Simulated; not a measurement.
# N2Tm, a composed functional: a self-consistent calculation at fixed positions

Program: an electronic-structure code (development build), plane waves with its own PAW datasets. The cell is a known structure type with other elements put in, at an estimated volume. It was generated, and needn't be a real material.

## Input

Lengths are in Å, energies in eV and positions fractional. Keys for the starting density, mixing and convergence are left out.

```yaml
crystal:
  lattice:
    - [3.393714, 0.0, 0.0]
    - [-1.696857, 2.939047, 0.0]
    - [0.0, 0.0, 3.673515]
  atoms:
    - { symbol: "N", position: [0.3333, 0.6667, 0.5] }
    - { symbol: "N", position: [0.6666, 0.3333, 0.5] }
    - { symbol: Tm, position: [0.0, 0.0, 0.0] }
kpoints:
  mp_grid: { grid: [6, 6, 5], shift: [0.0, 0.0, 0.0] }
magnetization:
  spin_polarized: false
scf:
  occupations: { method: cold, width: 0.1009 }
  lower_state_search: "off"
hamiltonian:
  pseudopotentials: { kind: paw }
  xc:
    exchange: { pbe: { weight: 1.0, kappa: 0.583, mu: 0.1379 } }
    correlation: { pbe: { weight: 1.0, beta: 0.0751 } }
basis:
  ecutwfc: 420
```

## Result

- Free energy: -13547.6116 eV per cell, -4515.8705 eV per atom (its zero depends on the PAW datasets)
- Energy extrapolated to zero smearing: -13547.6387 eV per cell
- Valence electrons: 33
- k-points at the start of the run: 39
- Spin: not polarised

Electrons near each atom are the smooth valence density's integral over a sphere (radii in Å: N 1.02, Tm 1.40). The spheres may overlap, only waves up to 11 Å⁻¹ are summed, and the values aren't ionic charges.

| Atom | Electrons |
|---|---|
| N 1 | 4.51 |
| N 2 | 4.51 |
| Tm 3 | 20.89 |

Long-wave Fourier components of the smooth valence density, as its integral over the cell times exp(-iG·r), in electrons:

| h k l | d, Å | Re | Im |
|---|---|---|---|
| 0 0 1 | 3.674 | 9.97 | 0.00 |
| 0 1 0 | 2.939 | 12.3 | 0.00 |
| 1 0 0 | 2.939 | 12.3 | 0.00 |
| 1 -1 0 | 2.939 | 12.3 | 0.00 |
| 0 1 1 | 2.295 | 15.6 | 0.00 |
| 0 1 -1 | 2.295 | 15.6 | 0.00 |
| 1 0 1 | 2.295 | 15.6 | 0.00 |
| 1 0 -1 | 2.295 | 15.6 | 0.00 |
| 1 -1 1 | 2.295 | 15.6 | 0.00 |
| 1 -1 -1 | 2.295 | 15.6 | 0.00 |
| 0 0 2 | 1.837 | 13.5 | 0.00 |
| 1 1 0 | 1.697 | 12.6 | 0.00 |
| 1 -2 0 | 1.697 | 12.6 | 0.00 |
| 2 -1 0 | 1.697 | 12.6 | 0.00 |

This state isn't known to be the ground state.
